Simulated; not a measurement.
# AgS9Bi6, a composed functional: a self-consistent calculation at fixed positions

Program: an electronic-structure code (development build), plane waves with its own PAW datasets. The cell is disordered. It was generated, and needn't be a real material.

## Input

Lengths are in Å, energies in eV and positions fractional. Keys for the starting density, mixing and convergence are left out.

```yaml
crystal:
  lattice:
    - [7.703603, 1.316196, 1.7991]
    - [0.029896, 6.75504, -0.802509]
    - [-0.243882, -1.203837, 8.148519]
  atoms:
    - { symbol: Ag, position: [0.346878, 0.131041, 0.577184] }
    - { symbol: S, position: [0.75485, 0.748177, 0.968496] }
    - { symbol: S, position: [0.090526, 0.96637, 0.378298] }
    - { symbol: S, position: [0.657882, 0.311803, 0.495343] }
    - { symbol: S, position: [0.537689, 0.071676, 0.934053] }
    - { symbol: Bi, position: [0.963083, 0.426168, 0.642276] }
    - { symbol: Bi, position: [0.168693, 0.28216, 0.006521] }
    - { symbol: Bi, position: [0.287453, 0.664607, 0.585891] }
    - { symbol: Bi, position: [0.771982, 0.507281, 0.220796] }
    - { symbol: S, position: [0.871276, 0.052562, 0.177636] }
    - { symbol: S, position: [0.763414, 0.914014, 0.474243] }
    - { symbol: S, position: [0.097266, 0.711402, 0.963605] }
    - { symbol: Bi, position: [0.916873, 0.025081, 0.787673] }
    - { symbol: Bi, position: [0.405529, 0.687583, 0.126896] }
    - { symbol: S, position: [0.625042, 0.707677, 0.683854] }
    - { symbol: S, position: [0.454958, 0.316018, 0.263413] }
kpoints:
  mp_grid: { grid: [3, 3, 3], shift: [0.5, 0.0, 0.5] }
magnetization:
  spin_polarized: false
scf:
  occupations: { method: gaussian, width: 0.0102 }
  lower_state_search: "off"
hamiltonian:
  pseudopotentials: { kind: paw }
  xc: { exchange: { slater: 0.27, rpbe: 0.73 }, correlation: lyp }
basis:
  ecutwfc: 420
```

## Result

- Free energy: -89257.2163 eV per cell, -5578.5760 eV per atom (its zero depends on the PAW datasets)
- Energy extrapolated to zero smearing: -89257.2157 eV per cell
- Valence electrons: 163
- k-points at the start of the run: 14
- Spin: not polarised

Electrons near each atom are the smooth valence density's integral over a sphere (radii in Å: Ag 1.40, S 1.32, Bi 1.40). The spheres may overlap, only waves up to 11 Å⁻¹ are summed, and the values aren't ionic charges.

| Atom | Electrons |
|---|---|
| Ag 1 | 17.82 |
| S 2 | 5.14 |
| S 3 | 5.03 |
| S 4 | 5.07 |
| S 5 | 5.06 |
| Bi 6 | 12.66 |
| Bi 7 | 12.66 |
| Bi 8 | 12.65 |
| Bi 9 | 12.66 |
| S 10 | 5.04 |
| S 11 | 5.04 |
| S 12 | 5.09 |
| Bi 13 | 12.66 |
| Bi 14 | 12.60 |
| S 15 | 5.06 |
| S 16 | 5.06 |

Long-wave Fourier components of the smooth valence density, as its integral over the cell times exp(-iG·r), in electrons:

| h k l | d, Å | Re | Im |
|---|---|---|---|
| 0 0 1 | 7.766 | -6.67 | 9.78 |
| 1 0 0 | 7.753 | 4.78 | -7.26 |
| 0 1 0 | 6.440 | -1.65 | -4.29 |
| 1 0 1 | 6.196 | 15.6 | 19.4 |
| 0 1 -1 | 5.874 | -7.66 | -7.81 |
| 1 1 0 | 5.508 | -3.91 | -10.5 |
| 1 0 -1 | 4.976 | -0.60 | -7.46 |
| 1 1 -1 | 4.714 | 6.85 | 12.7 |
| 1 -1 1 | 4.650 | 2.64 | 14.2 |
| 1 -1 0 | 4.538 | 6.45 | 4.37 |
| 0 1 1 | 4.368 | 1.13 | 20.2 |
| 1 1 1 | 4.300 | -6.98 | -12.4 |
| 0 0 2 | 3.883 | 10.4 | -34.3 |
| 2 0 0 | 3.876 | -10.8 | 25.4 |

This state isn't known to be the ground state.
